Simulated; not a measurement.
# Co, r2SCAN0: a self-consistent calculation at fixed positions

Program: an electronic-structure code (development build), plane waves with its own PAW datasets. The cell is a known structure type with other elements put in, then strained and with its atoms displaced. It was generated, and needn't be a real material.

## Input

Lengths are in Å, energies in eV and positions fractional. Keys for the starting density, mixing and convergence are left out.

```yaml
crystal:
  lattice:
    - [-1.399041, 1.400478, 1.398269]
    - [1.396984, -1.404253, 1.399988]
    - [1.391623, 1.396835, -1.402045]
  atoms:
    - { symbol: Co, position: [0.975346, 0.004263, 0.933168], spin: 3.0 }
kpoints:
  mp_grid: { grid: [6, 6, 6], shift: [0, 0, 0] }
magnetization:
  spin_polarized: true
scf:
  occupations: { method: fermi_dirac, width: 0.1089 }
hamiltonian:
  pseudopotentials: { kind: paw }
  xc: r2scan0
basis:
  ecutwfc: 500
```

## Result

The hybrid ran on the mesh above. Its free energy and density were then corrected to a 9×9×9 mesh, by adding the change that an r2SCAN run showed between the two meshes.

- Free energy: -5128.9398 eV per cell, -5128.9398 eV per atom (its zero depends on the PAW datasets)
- Valence electrons: 17
- k-points at the start of the run: 112
- Spin: collinear
- Total spin moment of the cell: about 1.9 μB

Electrons near each atom are the smooth valence density's integral over a sphere (radii in Å: Co 1.39). The spheres may overlap, only waves up to 11 Å⁻¹ are summed, and the values aren't ionic charges. The spin moments are the program's own, from other spheres that don't overlap.

| Atom | Electrons | Spin moment, μB |
|---|---|---|
| Co 1 | 16.90 | 1.97 |

Long-wave Fourier components of the smooth valence density, as its integral over the cell times exp(-iG·r), in electrons:

| h k l | d, Å | Re | Im |
|---|---|---|---|
| 0 1 -1 | 1.981 | 8.55 | -4.10 |
| 1 -1 0 | 1.980 | 9.31 | 1.71 |
| 1 0 -1 | 1.977 | 9.12 | -2.48 |
| 1 0 0 | 1.976 | 9.36 | 1.46 |
| 0 1 0 | 1.974 | 9.44 | -0.25 |
| 0 0 1 | 1.970 | 8.60 | 3.84 |
| 1 1 -1 | 1.399 | 6.17 | -1.85 |
| 1 -1 1 | 1.399 | 5.31 | 3.64 |
| 1 -1 -1 | 1.394 | 6.17 | -1.50 |
| 1 -2 1 | 1.144 | 3.77 | 2.74 |
| 0 2 -1 | 1.143 | 4.21 | -2.16 |
| 2 -1 0 | 1.143 | 4.46 | 1.56 |
| 1 1 -2 | 1.142 | 3.58 | -3.09 |
| 2 0 -1 | 1.142 | 4.62 | -0.51 |

This state isn't known to be the ground state.
